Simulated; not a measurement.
# Sn2La2Ca2, r2SCAN: a self-consistent calculation at fixed positions

Program: an electronic-structure code (development build), plane waves with its own PAW datasets. The cell is a known structure type with other elements put in, at an estimated volume. It was generated, and needn't be a real material.

## Input

Lengths are in Å, energies in eV and positions fractional. Keys for the starting density, mixing and convergence are left out.

```yaml
crystal:
  lattice:
    - [1.932771, 3.347653, 0.0]
    - [-1.932771, 3.347653, 0.0]
    - [0.0, 0.0, 12.641297]
  atoms:
    - { symbol: Sn, position: [0.0, 0.0, 4.0e-05] }
    - { symbol: Sn, position: [0.0, 0.0, 0.50004] }
    - { symbol: La, position: [0.3333, 0.3334, 0.2466] }
    - { symbol: La, position: [0.6666, 0.6667, 0.7466] }
    - { symbol: Ca, position: [0.6667, 0.6666, 0.098] }
    - { symbol: Ca, position: [0.3334, 0.3333, 0.598] }
kpoints:
  mp_grid: { grid: [5, 5, 2], shift: [0.0, 0.0, 0.5] }
magnetization:
  spin_polarized: false
scf:
  occupations: { method: methfessel_paxton, width: 0.1021 }
  lower_state_search: "off"
hamiltonian:
  pseudopotentials: { kind: paw }
  xc: r2scan
basis:
  ecutwfc: 500
```

## Result

- Free energy: -28243.0066 eV per cell, -4707.1678 eV per atom (its zero depends on the PAW datasets)
- Energy extrapolated to zero smearing: -28243.0076 eV per cell
- Valence electrons: 70
- k-points at the start of the run: 15
- Spin: not polarised

Electrons near each atom are the smooth valence density's integral over a sphere (radii in Å: Sn 1.40, La 1.40, Ca 1.40). The spheres may overlap, only waves up to 11 Å⁻¹ are summed, and the values aren't ionic charges.

| Atom | Electrons |
|---|---|
| Sn 1 | 12.48 |
| Sn 2 | 12.48 |
| La 3 | 8.32 |
| La 4 | 8.32 |
| Ca 5 | 9.16 |
| Ca 6 | 9.16 |

Long-wave Fourier components of the smooth valence density, as its integral over the cell times exp(-iG·r), in electrons:

| h k l | d, Å | Re | Im |
|---|---|---|---|
| 0 0 2 | 6.321 | 13.2 | -16.8 |
| 0 1 0 | 3.348 | 7.04 | 0.00 |
| 1 0 0 | 3.348 | 7.04 | 0.00 |
| 1 1 0 | 3.348 | 7.05 | 0.00 |
| 0 1 1 | 3.236 | -1.61 | 8.24 |
| 0 1 -1 | 3.236 | 1.61 | 8.23 |
| 1 0 1 | 3.236 | -1.61 | 8.23 |
| 1 0 -1 | 3.236 | 1.61 | 8.24 |
| 1 1 1 | 3.236 | 1.61 | -8.24 |
| 1 1 -1 | 3.236 | -1.61 | -8.24 |
| 0 0 4 | 3.160 | 16.7 | -6.58 |
| 0 1 2 | 2.958 | 18.0 | 5.34 |
| 0 1 -2 | 2.958 | 18.0 | -5.35 |
| 1 0 2 | 2.958 | 18.0 | 5.35 |

This state isn't known to be the ground state.
